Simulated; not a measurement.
# La3Sn7Co2, PBE: a self-consistent calculation at fixed positions

Program: an electronic-structure code (development build), plane waves with its own PAW datasets. The cell is strained, with displaced atoms. It was generated, and needn't be a real material.

## Input

Lengths are in Å, energies in eV and positions fractional. Keys for the starting density, mixing and convergence are left out.

```yaml
crystal:
  lattice:
    - [4.436929, -0.019539, -0.011413]
    - [2.277208, -13.13133, 0.084085]
    - [0.011438, 0.029931, -4.470543]
  atoms:
    - { symbol: La, position: [0.219779, 0.637489, 0.953113] }
    - { symbol: La, position: [0.933507, 0.319504, 0.020002] }
    - { symbol: Sn, position: [0.076591, 0.833774, 0.433556] }
    - { symbol: Sn, position: [0.958321, 0.1908, 0.558872] }
    - { symbol: La, position: [0.498003, 0.993239, 0.53171] }
    - { symbol: Sn, position: [0.951297, 0.998053, 0.049497] }
    - { symbol: Sn, position: [0.272626, 0.451038, 0.468852] }
    - { symbol: Sn, position: [0.650186, 0.566026, 0.507909] }
    - { symbol: Sn, position: [0.438988, 0.177709, 0.045133] }
    - { symbol: Sn, position: [0.592784, 0.831892, 0.970873] }
    - { symbol: Co, position: [0.378652, 0.269751, 0.517053] }
    - { symbol: Co, position: [0.600091, 0.74088, 0.503469] }
kpoints:
  mp_grid: { grid: [4, 2, 4], shift: [0.5, 0.0, 0.5] }
magnetization:
  spin_polarized: false
scf:
  occupations: { method: fermi_dirac }
  lower_state_search: "off"
hamiltonian:
  pseudopotentials: { kind: paw }
  xc: pbe
basis:
  ecutwfc: 420
```

## Result

- Free energy: -71171.5421 eV per cell, -5930.9618 eV per atom (its zero depends on the PAW datasets)
- Energy extrapolated to zero smearing: -71171.4210 eV per cell
- Valence electrons: 165
- k-points at the start of the run: 16
- Spin: not polarised

Electrons near each atom are the smooth valence density's integral over a sphere (radii in Å: La 1.40, Sn 1.40, Co 1.39). The spheres may overlap, only waves up to 11 Å⁻¹ are summed, and the values aren't ionic charges.

| Atom | Electrons |
|---|---|
| La 1 | 8.32 |
| La 2 | 8.54 |
| Sn 3 | 12.56 |
| Sn 4 | 12.70 |
| La 5 | 8.51 |
| Sn 6 | 12.45 |
| Sn 7 | 12.58 |
| Sn 8 | 12.69 |
| Sn 9 | 12.63 |
| Sn 10 | 12.55 |
| Co 11 | 17.20 |
| Co 12 | 17.09 |

Long-wave Fourier components of the smooth valence density, as its integral over the cell times exp(-iG·r), in electrons:

| h k l | d, Å | Re | Im |
|---|---|---|---|
| 0 1 0 | 13.120 | 8.77 | -0.74 |
| 0 2 0 | 6.560 | -27.9 | 2.47 |
| 0 0 1 | 4.470 | -33.0 | -1.92 |
| 1 1 0 | 4.381 | -10.9 | 0.34 |
| 0 3 0 | 4.373 | -13.6 | 13.8 |
| 1 0 0 | 4.368 | -18.6 | -4.42 |
| 0 1 -1 | 4.249 | 18.8 | 0.78 |
| 0 1 1 | 4.214 | 21.0 | -4.43 |
| 1 2 0 | 3.971 | 20.3 | 7.18 |
| 1 -1 0 | 3.943 | 28.7 | 15.9 |
| 0 2 -1 | 3.718 | 7.65 | 2.27 |
| 0 2 1 | 3.671 | 18.2 | -6.62 |
| 1 3 0 | 3.403 | 9.86 | 3.28 |
| 1 -2 0 | 3.373 | 9.10 | -4.66 |

This state isn't known to be the ground state.
